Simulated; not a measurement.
# PrB2Co3, PBE: a self-consistent calculation at fixed positions

Program: an electronic-structure code (development build), plane waves with its own PAW datasets. The cell is a known structure type with other elements put in, at an estimated volume. It was generated, and needn't be a real material.

## Input

Lengths are in Å, energies in eV and positions fractional. Keys for the starting density, mixing and convergence are left out.

```yaml
crystal:
  lattice:
    - [2.557393, 4.429532, 0.0]
    - [-2.557393, 4.429532, 0.0]
    - [0.0, 0.0, 3.093877]
  atoms:
    - { symbol: Pr, position: [0.0, 0.0, 0.0] }
    - { symbol: B, position: [0.3333, 0.3334, 0.0] }
    - { symbol: B, position: [0.6666, 0.6667, 0.0] }
    - { symbol: Co, position: [0.5, 0.5, 0.5] }
    - { symbol: Co, position: [0.5, 0.0, 0.5] }
    - { symbol: Co, position: [0.0, 0.5, 0.5] }
kpoints:
  mp_grid: { grid: [4, 4, 6], shift: [0.0, 0.0, 0.5] }
magnetization:
  spin_polarized: false
scf:
  occupations: { method: fermi_dirac, width: 0.0222 }
  lower_state_search: "off"
hamiltonian:
  pseudopotentials: { kind: paw }
  xc: pbe
basis:
  ecutwfc: 420
```

## Result

- Free energy: -22627.1360 eV per cell, -3771.1893 eV per atom (its zero depends on the PAW datasets)
- Energy extrapolated to zero smearing: -22627.1310 eV per cell
- Valence electrons: 70
- k-points at the start of the run: 21
- Spin: not polarised

Electrons near each atom are the smooth valence density's integral over a sphere (radii in Å: Pr 1.40, B 1.15, Co 1.39). The spheres may overlap, only waves up to 11 Å⁻¹ are summed, and the values aren't ionic charges.

| Atom | Electrons |
|---|---|
| Pr 1 | 10.53 |
| B 2 | 2.84 |
| B 3 | 2.84 |
| Co 4 | 17.13 |
| Co 5 | 17.13 |
| Co 6 | 17.13 |

Long-wave Fourier components of the smooth valence density, as its integral over the cell times exp(-iG·r), in electrons:

| h k l | d, Å | Re | Im |
|---|---|---|---|
| 0 1 0 | 4.429 | -8.22 | 0.00 |
| 1 0 0 | 4.429 | -8.22 | 0.00 |
| 1 1 0 | 4.429 | -8.22 | 0.00 |
| 0 0 1 | 3.094 | -29.7 | 0.00 |
| 1 -1 0 | 2.557 | -5.35 | 0.00 |
| 2 1 0 | 2.557 | -5.35 | 0.00 |
| 1 2 0 | 2.557 | -5.35 | 0.00 |
| 1 0 1 | 2.536 | 14.6 | 0.00 |
| 1 0 -1 | 2.536 | 14.6 | 0.00 |
| 0 1 1 | 2.536 | 14.6 | 0.00 |
| 0 1 -1 | 2.536 | 14.6 | 0.00 |
| 1 1 1 | 2.536 | 14.6 | 0.00 |
| 1 1 -1 | 2.536 | 14.6 | 0.00 |
| 0 2 0 | 2.215 | 33.5 | 0.00 |

This state isn't known to be the ground state.
